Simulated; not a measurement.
# Te5Se4, PBE: a self-consistent calculation at fixed positions

Program: an electronic-structure code (development build), plane waves with its own PAW datasets. The cell is a known structure type with other elements put in, then strained and with its atoms displaced. It was generated, and needn't be a real material.

## Input

Lengths are in Å, energies in eV and positions fractional. Keys for the starting density, mixing and convergence are left out.

```yaml
crystal:
  lattice:
    - [-0.016119, 0.009579, 4.067122]
    - [5.618497, -5.646683, 1.996435]
    - [5.762015, 5.774082, -2.043009]
  atoms:
    - { symbol: Te, position: [0.011469, 0.99832, 0.006069] }
    - { symbol: Te, position: [0.298155, 0.056991, 0.683776] }
    - { symbol: Te, position: [0.386057, 0.305439, 0.065037] }
    - { symbol: Te, position: [0.689073, 0.948899, 0.319881] }
    - { symbol: Te, position: [0.614891, 0.682334, 0.929021] }
    - { symbol: Se, position: [0.036829, 0.248867, 0.349109] }
    - { symbol: Se, position: [0.307486, 0.649626, 0.244516] }
    - { symbol: Se, position: [0.945772, 0.749869, 0.660493] }
    - { symbol: Se, position: [0.714275, 0.342921, 0.745539] }
kpoints:
  mp_grid: { grid: [5, 3, 3], shift: [0.0, 0.5, 0.5] }
magnetization:
  spin_polarized: false
scf:
  occupations: { method: fermi_dirac }
  lower_state_search: "off"
hamiltonian:
  pseudopotentials: { kind: paw }
  xc: pbe
basis:
  ecutwfc: 420
```

## Result

- Free energy: -56772.1110 eV per cell, -6308.0123 eV per atom (its zero depends on the PAW datasets)
- Energy extrapolated to zero smearing: -56771.9779 eV per cell
- Valence electrons: 144
- k-points at the start of the run: 23
- Spin: not polarised

Electrons near each atom are the smooth valence density's integral over a sphere (radii in Å: Te 1.40, Se 1.40). The spheres may overlap, only waves up to 11 Å⁻¹ are summed, and the values aren't ionic charges.

| Atom | Electrons |
|---|---|
| Te 1 | 13.89 |
| Te 2 | 13.84 |
| Te 3 | 13.84 |
| Te 4 | 13.84 |
| Te 5 | 13.84 |
| Se 6 | 14.67 |
| Se 7 | 14.66 |
| Se 8 | 14.68 |
| Se 9 | 14.66 |

Long-wave Fourier components of the smooth valence density, as its integral over the cell times exp(-iG·r), in electrons:

| h k l | d, Å | Re | Im |
|---|---|---|---|
| 0 0 1 | 8.155 | 12.4 | 0.57 |
| 0 1 0 | 7.974 | 14.0 | -1.18 |
| 0 1 -1 | 5.714 | -3.94 | 1.78 |
| 0 1 1 | 5.689 | -8.63 | 0.47 |
| 0 0 2 | 4.077 | -23.3 | -0.98 |
| 0 2 0 | 3.987 | -21.0 | -2.28 |
| 1 0 -1 | 3.840 | 2.14 | -4.00 |
| 1 0 0 | 3.837 | 3.48 | 0.73 |
| 1 1 -1 | 3.826 | 1.86 | 1.82 |
| 1 1 0 | 3.820 | 6.46 | -2.70 |
| 0 1 -2 | 3.637 | 3.74 | -1.08 |
| 0 1 2 | 3.624 | 7.82 | -1.54 |
| 0 2 -1 | 3.588 | 7.49 | 0.82 |
| 0 2 1 | 3.576 | -1.03 | -3.21 |

This state isn't known to be the ground state.
